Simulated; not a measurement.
# NGe3In, r2SCAN with spin-orbit coupling: a self-consistent calculation at fixed positions

Program: an electronic-structure code (development build), plane waves with its own PAW datasets. The cell is a known structure type with other elements put in, at an estimated volume. It was generated, and needn't be a real material.

## Input

Lengths are in Å, energies in eV and positions fractional. Keys for the starting density, mixing and convergence are left out.

```yaml
crystal:
  lattice:
    - [4.39847, 0.0, 0.0]
    - [0.0, 4.39847, 0.0]
    - [0.0, 0.0, 4.39847]
  atoms:
    - { symbol: "N", position: [0.5, 0.5, 0.5] }
    - { symbol: Ge, position: [0.5, 0.5, 0.0] }
    - { symbol: Ge, position: [0.0, 0.5, 0.5] }
    - { symbol: Ge, position: [0.5, 0.0, 0.5] }
    - { symbol: In, position: [0.0, 0.0, 0.0] }
kpoints:
  mp_grid: { grid: [4, 4, 4], shift: [0.5, 0.5, 0.5] }
magnetization:
  noncollinear: true
  spin_orbit: true
scf:
  occupations: { method: fermi_dirac }
hamiltonian:
  pseudopotentials: { kind: paw_fr }
  xc: r2scan
basis:
  ecutwfc: 500
```

## Result

- Free energy: -18883.6313 eV per cell, -3776.7263 eV per atom (its zero depends on the PAW datasets)
- Energy extrapolated to zero smearing: -18883.5922 eV per cell
- Valence electrons: 60
- k-points at the start of the run: 4
- Spin: spinor wavefunctions, with every site's spin moment under 0.01 μB

Electrons near each atom are the smooth valence density's integral over a sphere (radii in Å: N 1.02, Ge 1.40, In 1.40). The spheres may overlap, only waves up to 11 Å⁻¹ are summed, and the values aren't ionic charges.

| Atom | Electrons |
|---|---|
| N 1 | 4.93 |
| Ge 2 | 12.96 |
| Ge 3 | 12.96 |
| Ge 4 | 12.96 |
| In 5 | 11.58 |

Long-wave Fourier components of the smooth valence density, as its integral over the cell times exp(-iG·r), in electrons:

| h k l | d, Å | Re | Im |
|---|---|---|---|
| 0 0 1 | 4.399 | -5.90 | 0.00 |
| 0 1 0 | 4.399 | -5.90 | 0.00 |
| 1 0 0 | 4.399 | -5.90 | 0.00 |
| 0 1 1 | 3.110 | 1.47 | 0.00 |
| 0 1 -1 | 3.110 | 1.47 | 0.00 |
| 1 0 1 | 3.110 | 1.47 | 0.00 |
| 1 0 -1 | 3.110 | 1.47 | 0.00 |
| 1 1 0 | 3.110 | 1.47 | 0.00 |
| 1 -1 0 | 3.110 | 1.47 | 0.00 |
| 1 1 1 | 2.539 | 29.5 | 0.00 |
| 1 1 -1 | 2.539 | 29.5 | 0.00 |
| 1 -1 1 | 2.539 | 29.5 | 0.00 |
| 1 -1 -1 | 2.539 | 29.5 | 0.00 |
| 0 0 2 | 2.199 | 31.4 | 0.00 |

This state isn't known to be the ground state.
